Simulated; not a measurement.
# Pb2Ti2O6, r2SCAN +U: a self-consistent calculation at fixed positions

Program: an electronic-structure code (development build), plane waves with its own PAW datasets. The cell matches entry 2107525 of the Crystallography Open Database, at 0.986 times its volume per atom.

## Input

Lengths are in Å, energies in eV and positions fractional. Keys for the starting density, mixing and convergence are left out.

```yaml
crystal:
  lattice:
    - [3.91569314, 3.91569314, 0.0]
    - [0.0, 3.91569314, 4.04947111]
    - [3.91569314, 0.0, 4.04947111]
  atoms:
    - { symbol: Pb, position: [0.0, 0.0, 0.0] }
    - { symbol: Pb, position: [0.5, 0.5, 0.5] }
    - { symbol: Ti, position: [0.2358, 0.2642, 0.2642] }
    - { symbol: Ti, position: [0.7358, 0.7642, 0.7642] }
    - { symbol: O, position: [0.458, 0.042, 0.042] }
    - { symbol: O, position: [0.958, 0.542, 0.542] }
    - { symbol: O, position: [0.459, 0.541, 0.041] }
    - { symbol: O, position: [0.959, 0.041, 0.541] }
    - { symbol: O, position: [0.459, 0.041, 0.541] }
    - { symbol: O, position: [0.959, 0.541, 0.041] }
kpoints:
  mp_grid: { grid: [4, 4, 4], shift: [0.0, 0.0, 0.0] }
magnetization:
  spin_polarized: true
scf:
  occupations: { method: fermi_dirac, width: 0.1388 }
hamiltonian:
  pseudopotentials: { kind: paw }
  xc: r2scan
  hubbard:
    projectors: all-electron-ortho-atomic
    sites: [{ species: Ti, l: d, u_eff: 2.27 }]
basis:
  ecutwfc: 500
```

## Result

- Free energy: -32267.8519 eV per cell, -3226.7852 eV per atom (its zero depends on the PAW datasets)
- Energy extrapolated to zero smearing: -32267.8519 eV per cell
- Valence electrons: 88
- k-points at the start of the run: 13
- Spin: collinear, with every site's spin moment under 0.01 μB

Electrons near each atom are the smooth valence density's integral over a sphere (radii in Å: Pb 1.40, Ti 1.40, O 0.95). The spheres may overlap, only waves up to 11 Å⁻¹ are summed, and the values aren't ionic charges.

| Atom | Electrons |
|---|---|
| Pb 1 | 11.80 |
| Pb 2 | 11.80 |
| Ti 3 | 11.92 |
| Ti 4 | 11.92 |
| O 5 | 5.75 |
| O 6 | 5.75 |
| O 7 | 5.76 |
| O 8 | 5.76 |
| O 9 | 5.76 |
| O 10 | 5.76 |

Long-wave Fourier components of the smooth valence density, as its integral over the cell times exp(-iG·r), in electrons:

| h k l | d, Å | Re | Im |
|---|---|---|---|
| 0 1 1 | 4.050 | -7.12 | 7.95 |
| 1 0 1 | 3.916 | -8.60 | 0.00 |
| 1 1 0 | 3.916 | -8.60 | 0.00 |
| 1 0 -1 | 2.815 | 19.7 | -1.98 |
| 1 1 2 | 2.815 | 19.7 | 1.98 |
| 1 2 1 | 2.815 | 19.7 | 1.98 |
| 1 -1 0 | 2.815 | 19.7 | -1.98 |
| 2 1 1 | 2.769 | 18.4 | 0.00 |
| 0 1 -1 | 2.769 | 18.4 | 0.00 |
| 2 0 0 | 2.286 | 18.6 | 8.89 |
| 2 2 2 | 2.286 | 18.6 | -8.89 |
| 0 0 2 | 2.286 | 18.6 | -8.89 |
| 0 2 0 | 2.286 | 18.6 | -8.89 |
| 0 2 2 | 2.025 | 27.2 | -19.6 |

This state isn't known to be the ground state.
